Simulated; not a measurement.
# IrMn3N, PBE: a self-consistent calculation at fixed positions

Program: an electronic-structure code (development build), plane waves with its own PAW datasets. The cell is strained, with displaced atoms. It was generated, and needn't be a real material.

## Input

Lengths are in Å, energies in eV and positions fractional. Keys for the starting density, mixing and convergence are left out.

```yaml
crystal:
  lattice:
    - [3.929726, -0.004592, 0.034308]
    - [-0.004592, 3.933714, 0.004556]
    - [0.034308, 0.004556, 3.93133]
  atoms:
    - { symbol: Ir, position: [0.030672, 0.988539, 0.984605], spin: 1, spin_axis: [1.0, 0.0, 0.0] }
    - { symbol: Mn, position: [0.070585, 0.507565, 0.484552], spin: 4.5, spin_axis: [-0.5, 0.86602, 0.0] }
    - { symbol: Mn, position: [0.488522, 0.016587, 0.466041], spin: 4.5, spin_axis: [-0.49999, -0.86603, 0.0] }
    - { symbol: Mn, position: [0.53006, 0.46738, 0.011797], spin: 4.5, spin_axis: [1.0, 1.0e-05, 0.0] }
    - { symbol: "N", position: [0.483965, 0.477359, 0.50666] }
kpoints:
  mp_grid: { grid: [5, 5, 5], shift: [0.0, 0.5, 0.0] }
magnetization:
  noncollinear: true
  spin_orbit: false
scf:
  occupations: { method: fermi_dirac }
hamiltonian:
  pseudopotentials: { kind: paw }
  xc: pbe
basis:
  ecutwfc: 420
```

## Result

- Free energy: -24016.0649 eV per cell, -4803.2130 eV per atom (its zero depends on the PAW datasets)
- Energy extrapolated to zero smearing: -24016.0102 eV per cell
- Valence electrons: 67
- k-points at the start of the run: 63
- Spin: spinor wavefunctions
- Total spin moment of the cell: about (0.3, -0.1, 0.0) μB

Electrons near each atom are the smooth valence density's integral over a sphere (radii in Å: Ir 1.40, Mn 1.40, N 1.02). The spheres may overlap, only waves up to 11 Å⁻¹ are summed, and the values aren't ionic charges. The spin moments are the program's own, under a smooth weight round each atom that overlaps its neighbours', so an atom can show some of a neighbour's spin and they needn't add up to the total.

| Atom | Electrons | Spin moment (x, y, z), μB |
|---|---|---|
| Ir 1 | 15.90 | 0.01, -0.02, 0.00 |
| Mn 2 | 15.46 | -1.05, 1.99, 0.00 |
| Mn 3 | 15.07 | -1.09, -2.06, 0.00 |
| Mn 4 | 14.91 | 2.40, -0.01, 0.00 |
| N 5 | 5.40 | -0.07, 0.11, 0.00 |

Long-wave Fourier components of the smooth valence density, as its integral over the cell times exp(-iG·r), in electrons:

| h k l | d, Å | Re | Im |
|---|---|---|---|
| 0 1 0 | 3.934 | -3.27 | -2.79 |
| 0 0 1 | 3.931 | -3.25 | -3.23 |
| 1 0 0 | 3.929 | -4.61 | -6.55 |
| 1 0 1 | 2.804 | 2.95 | 8.12 |
| 0 1 1 | 2.784 | 2.39 | -0.02 |
| 1 -1 0 | 2.783 | 2.26 | -4.25 |
| 0 1 -1 | 2.777 | 3.13 | -0.69 |
| 1 1 0 | 2.777 | 3.42 | 4.86 |
| 1 0 -1 | 2.755 | 3.33 | 2.71 |
| 1 -1 1 | 2.283 | 27.8 | -4.08 |
| 1 1 1 | 2.283 | 29.1 | -2.96 |
| 1 -1 -1 | 2.260 | 27.6 | -9.38 |
| 1 1 -1 | 2.253 | 27.7 | -8.17 |
| 0 2 0 | 1.967 | 28.6 | 2.04 |

This state isn't known to be the ground state.
